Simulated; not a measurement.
# Mn2Br6I2, a composed functional: a self-consistent calculation at fixed positions

Program: an electronic-structure code (development build), plane waves with its own PAW datasets. The cell is a known structure type with other elements put in, at an estimated volume. It was generated, and needn't be a real material.

## Input

Lengths are in Å, energies in eV and positions fractional. Keys for the starting density, mixing and convergence are left out.

```yaml
crystal:
  lattice:
    - [3.822033, 6.619953, 0.0]
    - [-3.822033, 6.619953, 0.0]
    - [0.0, 0.0, 6.42061]
  atoms:
    - { symbol: Mn, position: [0.0, 0.0, 0.0] }
    - { symbol: Mn, position: [0.0, 0.0, 0.5] }
    - { symbol: Br, position: [0.165, 0.165, 0.25] }
    - { symbol: Br, position: [0.835, 0.33, 0.75] }
    - { symbol: Br, position: [0.67, 0.165, 0.25] }
    - { symbol: Br, position: [0.835, 0.835, 0.75] }
    - { symbol: Br, position: [0.165, 0.67, 0.25] }
    - { symbol: Br, position: [0.33, 0.835, 0.75] }
    - { symbol: I, position: [0.3333, 0.3334, 0.75] }
    - { symbol: I, position: [0.6666, 0.6667, 0.25] }
kpoints:
  mp_grid: { grid: [3, 3, 3], shift: [0.0, 0.0, 0.0] }
magnetization:
  spin_polarized: false
scf:
  occupations: { method: fermi_dirac }
  lower_state_search: "off"
hamiltonian:
  pseudopotentials: { kind: paw }
  xc: { exchange: pbe, correlation: lda }
basis:
  ecutwfc: 420
```

## Result

- Free energy: -39936.2041 eV per cell, -3993.6204 eV per atom (its zero depends on the PAW datasets)
- Energy extrapolated to zero smearing: -39935.8894 eV per cell
- Valence electrons: 106
- k-points at the start of the run: 8
- Spin: not polarised

Electrons near each atom are the smooth valence density's integral over a sphere (radii in Å: Mn 1.40, Br 1.40, I 1.40). The spheres may overlap, only waves up to 11 Å⁻¹ are summed, and the values aren't ionic charges.

| Atom | Electrons |
|---|---|
| Mn 1 | 13.92 |
| Mn 2 | 13.92 |
| Br 3 | 5.95 |
| Br 4 | 5.95 |
| Br 5 | 5.95 |
| Br 6 | 5.95 |
| Br 7 | 5.95 |
| Br 8 | 5.95 |
| I 9 | 14.93 |
| I 10 | 14.93 |

Long-wave Fourier components of the smooth valence density, as its integral over the cell times exp(-iG·r), in electrons:

| h k l | d, Å | Re | Im |
|---|---|---|---|
| 0 1 0 | 6.620 | 18.4 | 0.00 |
| 1 0 0 | 6.620 | 18.4 | 0.00 |
| 1 1 0 | 6.620 | 18.4 | 0.00 |
| 0 1 1 | 4.609 | 15.1 | -0.01 |
| 0 1 -1 | 4.609 | -15.1 | 0.01 |
| 1 0 1 | 4.609 | 15.1 | 0.01 |
| 1 0 -1 | 4.609 | -15.1 | -0.01 |
| 1 1 1 | 4.609 | -15.1 | 0.00 |
| 1 1 -1 | 4.609 | 15.1 | 0.00 |
| 1 -1 0 | 3.822 | 39.2 | 0.02 |
| 1 2 0 | 3.822 | 39.2 | -0.01 |
| 2 1 0 | 3.822 | 39.2 | 0.01 |
| 0 2 0 | 3.310 | 0.88 | 0.01 |
| 2 0 0 | 3.310 | 0.88 | -0.01 |

This state isn't known to be the ground state.
